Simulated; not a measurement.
# Au4Zn4Mg4, r2SCAN: a self-consistent calculation at fixed positions

Program: an electronic-structure code (development build), plane waves with its own PAW datasets. The cell is a known structure type with other elements put in, at an estimated volume. It was generated, and needn't be a real material.

## Input

Lengths are in Å, energies in eV and positions fractional. Keys for the starting density, mixing and convergence are left out.

```yaml
crystal:
  lattice:
    - [6.901674, 0.0, 0.0]
    - [0.0, 4.077072, 0.0]
    - [0.0, 0.0, 8.08124]
  atoms:
    - { symbol: Au, position: [0.2653, 0.25, 0.37258] }
    - { symbol: Au, position: [0.2347, 0.75, 0.87258] }
    - { symbol: Au, position: [0.7653, 0.25, 0.12742] }
    - { symbol: Au, position: [0.7347, 0.75, 0.62742] }
    - { symbol: Zn, position: [0.03405, 0.25, 0.67447] }
    - { symbol: Zn, position: [0.46595, 0.75, 0.17447] }
    - { symbol: Zn, position: [0.53405, 0.25, 0.82553] }
    - { symbol: Zn, position: [0.96595, 0.75, 0.32553] }
    - { symbol: Mg, position: [0.1391, 0.25, 0.0618] }
    - { symbol: Mg, position: [0.3609, 0.75, 0.5618] }
    - { symbol: Mg, position: [0.6391, 0.25, 0.4382] }
    - { symbol: Mg, position: [0.8609, 0.75, 0.9382] }
kpoints:
  mp_grid: { grid: [3, 5, 3], shift: [0.0, 0.0, 0.5] }
magnetization:
  spin_polarized: false
scf:
  occupations: { method: fermi_dirac }
  lower_state_search: "off"
hamiltonian:
  pseudopotentials: { kind: paw }
  xc: r2scan
basis:
  ecutwfc: 500
```

## Result

- Free energy: -73664.9173 eV per cell, -6138.7431 eV per atom (its zero depends on the PAW datasets)
- Energy extrapolated to zero smearing: -73664.8493 eV per cell
- Valence electrons: 164
- k-points at the start of the run: 12
- Spin: not polarised

Electrons near each atom are the smooth valence density's integral over a sphere (radii in Å: Au 1.40, Zn 1.40, Mg 1.40). The spheres may overlap, only waves up to 11 Å⁻¹ are summed, and the values aren't ionic charges.

| Atom | Electrons |
|---|---|
| Au 1 | 17.95 |
| Au 2 | 17.95 |
| Au 3 | 17.95 |
| Au 4 | 17.95 |
| Zn 5 | 11.01 |
| Zn 6 | 11.01 |
| Zn 7 | 11.01 |
| Zn 8 | 11.01 |
| Mg 9 | 9.15 |
| Mg 10 | 9.15 |
| Mg 11 | 9.15 |
| Mg 12 | 9.15 |

Long-wave Fourier components of the smooth valence density, as its integral over the cell times exp(-iG·r), in electrons:

| h k l | d, Å | Re | Im |
|---|---|---|---|
| 1 0 1 | 5.248 | 6.12 | 0.00 |
| 1 0 -1 | 5.248 | 6.12 | 0.00 |
| 0 0 2 | 4.041 | -1.44 | 0.00 |
| 0 1 1 | 3.640 | -17.6 | 0.00 |
| 0 1 -1 | 3.640 | 17.6 | 0.00 |
| 1 0 2 | 3.487 | 30.1 | 0.00 |
| 1 0 -2 | 3.487 | -30.1 | 0.00 |
| 2 0 0 | 3.451 | -23.7 | 0.00 |
| 1 1 1 | 3.220 | 17.2 | 0.00 |
| 1 1 -1 | 3.220 | 17.2 | 0.00 |
| 1 -1 1 | 3.220 | -17.2 | 0.00 |
| 1 -1 -1 | 3.220 | -17.2 | 0.00 |
| 2 0 1 | 3.174 | 8.89 | 0.00 |
| 2 0 -1 | 3.174 | -8.89 | 0.00 |

This state isn't known to be the ground state.
